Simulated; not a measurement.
# F6MoNaTe, PBEsol: a self-consistent calculation at fixed positions

Program: an electronic-structure code (development build), plane waves with its own PAW datasets. The cell is a crystal's, with a point defect. It was generated, and needn't be a real material.

## Input

Lengths are in Å, energies in eV and positions fractional. Keys for the starting density, mixing and convergence are left out.

```yaml
crystal:
  lattice:
    - [0.119992, 4.526498, 4.650875]
    - [4.687417, 0.012825, 4.758042]
    - [4.591689, 4.537937, 0.108553]
  atoms:
    - { symbol: F, position: [0.787752, 0.208889, 0.220421] }
    - { symbol: F, position: [0.217133, 0.789835, 0.212397] }
    - { symbol: F, position: [0.215125, 0.790889, 0.787288] }
    - { symbol: F, position: [0.784668, 0.217254, 0.788207] }
    - { symbol: F, position: [0.205144, 0.208153, 0.787132] }
    - { symbol: F, position: [0.783466, 0.785662, 0.219846] }
    - { symbol: Mo, position: [0.004854, 0.998745, 0.001316] }
    - { symbol: Na, position: [0.496897, 0.500215, 0.502837] }
    - { symbol: Te, position: [0.286527, 0.193936, 0.270813] }
kpoints:
  mp_grid: { grid: [4, 4, 4], shift: [0.0, 0.5, 0.0] }
magnetization:
  spin_polarized: false
scf:
  occupations: { method: gaussian, width: 0.0158 }
  lower_state_search: "off"
hamiltonian:
  pseudopotentials: { kind: paw }
  xc: pbesol
basis:
  ecutwfc: 420
```

## Result

- Free energy: -18078.0019 eV per cell, -2008.6669 eV per atom (its zero depends on the PAW datasets)
- Energy extrapolated to zero smearing: -18078.0006 eV per cell
- Valence electrons: 81
- k-points at the start of the run: 32
- Spin: not polarised

Electrons near each atom are the smooth valence density's integral over a sphere (radii in Å: F 0.96, Mo 1.40, Na 1.40, Te 1.40). The spheres may overlap, only waves up to 11 Å⁻¹ are summed, and the values aren't ionic charges.

| Atom | Electrons |
|---|---|
| F 1 | 6.65 |
| F 2 | 6.67 |
| F 3 | 6.66 |
| F 4 | 6.65 |
| F 5 | 6.67 |
| F 6 | 6.63 |
| Mo 7 | 13.18 |
| Na 8 | 8.09 |
| Te 9 | 13.82 |

Long-wave Fourier components of the smooth valence density, as its integral over the cell times exp(-iG·r), in electrons:

| h k l | d, Å | Re | Im |
|---|---|---|---|
| 1 1 1 | 5.384 | 12.8 | 12.8 |
| 0 1 0 | 5.364 | 17.1 | -12.2 |
| 0 0 1 | 5.220 | 9.85 | -13.0 |
| 1 0 0 | 5.202 | 8.90 | -13.1 |
| 1 1 0 | 4.646 | 19.6 | -2.68 |
| 0 1 1 | 4.576 | 19.6 | -2.92 |
| 1 0 1 | 4.526 | 19.9 | 3.77 |
| 1 2 1 | 3.339 | 16.0 | 2.41 |
| 2 1 1 | 3.242 | 15.8 | -3.48 |
| 0 1 -1 | 3.242 | 14.6 | 4.90 |
| 1 1 2 | 3.226 | 15.5 | -0.77 |
| 1 -1 0 | 3.209 | 14.1 | -5.49 |
| 1 0 -1 | 3.187 | 15.5 | -1.67 |
| 2 2 1 | 2.829 | -0.79 | -10.2 |

This state isn't known to be the ground state.
